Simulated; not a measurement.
# TeCu2Na2O6, a composed functional: a self-consistent calculation at fixed positions

Program: an electronic-structure code (development build), plane waves with its own PAW datasets. The cell is a slab in vacuum. It was generated, and needn't be a real material.

## Input

Lengths are in Å, energies in eV and positions fractional. Keys for the starting density, mixing and convergence are left out.

```yaml
crystal:
  lattice:
    - [6.142311, 0.0, 0.0]
    - [1.033073, -5.084581, 0.0]
    - [0.0, 0.0, 20.6599751]
  atoms:
    - { symbol: Te, position: [0.036374, 0.96481, 0.41238088], spin: 0.0 }
    - { symbol: Cu, position: [0.194688, 0.002469, 0.55411924], spin: 1.0 }
    - { symbol: Cu, position: [0.111273, 0.46957, 0.48336297], spin: 1.0 }
    - { symbol: Na, position: [0.57553, 0.695976, 0.45447667], spin: 0.0 }
    - { symbol: Na, position: [0.747371, 0.783958, 0.58857647], spin: 0.0 }
    - { symbol: O, position: [0.905315, 0.848268, 0.4904352], spin: 0.0 }
    - { symbol: O, position: [0.243849, 0.620677, 0.41142354], spin: 0.0 }
    - { symbol: O, position: [0.419698, 0.622024, 0.55046805], spin: 0.0 }
    - { symbol: O, position: [0.838204, 0.295674, 0.41688336], spin: 0.0 }
    - { symbol: O, position: [0.068336, 0.37594, 0.57333036], spin: 0.0 }
    - { symbol: O, position: [0.254371, 0.088404, 0.46375939], spin: 0.0 }
kpoints:
  mp_grid: { grid: [3, 4, 1], shift: [0.5, 0.0, 0.0] }
magnetization:
  spin_polarized: true
scf:
  occupations: { method: fermi_dirac }
hamiltonian:
  pseudopotentials: { kind: paw }
  xc: { exchange: r2scan, correlation: pbe }
efield:
  axis: 3
  dipole_correction: true
basis:
  ecutwfc: 500
```

## Result

- Free energy: -26635.4858 eV per cell, -2421.4078 eV per atom (its zero depends on the PAW datasets)
- Energy extrapolated to zero smearing: -26635.4395 eV per cell
- Valence electrons: 108
- k-points at the start of the run: 7
- Spin: collinear
- Total spin moment of the cell: about 4.0 μB

Electrons near each atom are the smooth valence density's integral over a sphere (radii in Å: Te 1.40, Cu 1.40, Na 1.40, O 0.95). The spheres may overlap, only waves up to 11 Å⁻¹ are summed, and the values aren't ionic charges. The spin moments are the program's own, from other spheres that don't overlap.

| Atom | Electrons | Spin moment, μB |
|---|---|---|
| Te 1 | 14.75 | 0.03 |
| Cu 2 | 18.42 | 0.56 |
| Cu 3 | 18.74 | 0.78 |
| Na 4 | 8.33 | 0.00 |
| Na 5 | 8.18 | 0.00 |
| O 6 | 5.72 | 0.11 |
| O 7 | 5.68 | 0.37 |
| O 8 | 5.41 | 0.76 |
| O 9 | 5.64 | 0.35 |
| O 10 | 5.52 | 0.52 |
| O 11 | 5.77 | 0.19 |

Long-wave Fourier components of the smooth valence density, as its integral over the cell times exp(-iG·r), in electrons:

| h k l | d, Å | Re | Im |
|---|---|---|---|
| 0 0 1 | 20.660 | -99.2 | -5.12 |
| 0 0 2 | 10.330 | 75.4 | 8.10 |
| 0 0 3 | 6.887 | -43.8 | -8.00 |
| 1 0 0 | 6.019 | 33.0 | -27.6 |
| 1 0 1 | 5.779 | -30.1 | 21.2 |
| 1 0 -1 | 5.779 | -29.9 | 31.8 |
| 1 0 2 | 5.201 | 21.2 | -15.0 |
| 1 0 -2 | 5.201 | 22.8 | -31.9 |
| 0 0 4 | 5.165 | 12.9 | 5.55 |
| 0 1 0 | 5.085 | 5.60 | 14.1 |
| 0 1 1 | 4.937 | -5.32 | -11.4 |
| 0 1 -1 | 4.937 | -2.91 | -13.8 |
| 0 1 2 | 4.562 | 2.10 | 5.69 |
| 0 1 -2 | 4.562 | -1.81 | 12.0 |

This state isn't known to be the ground state.
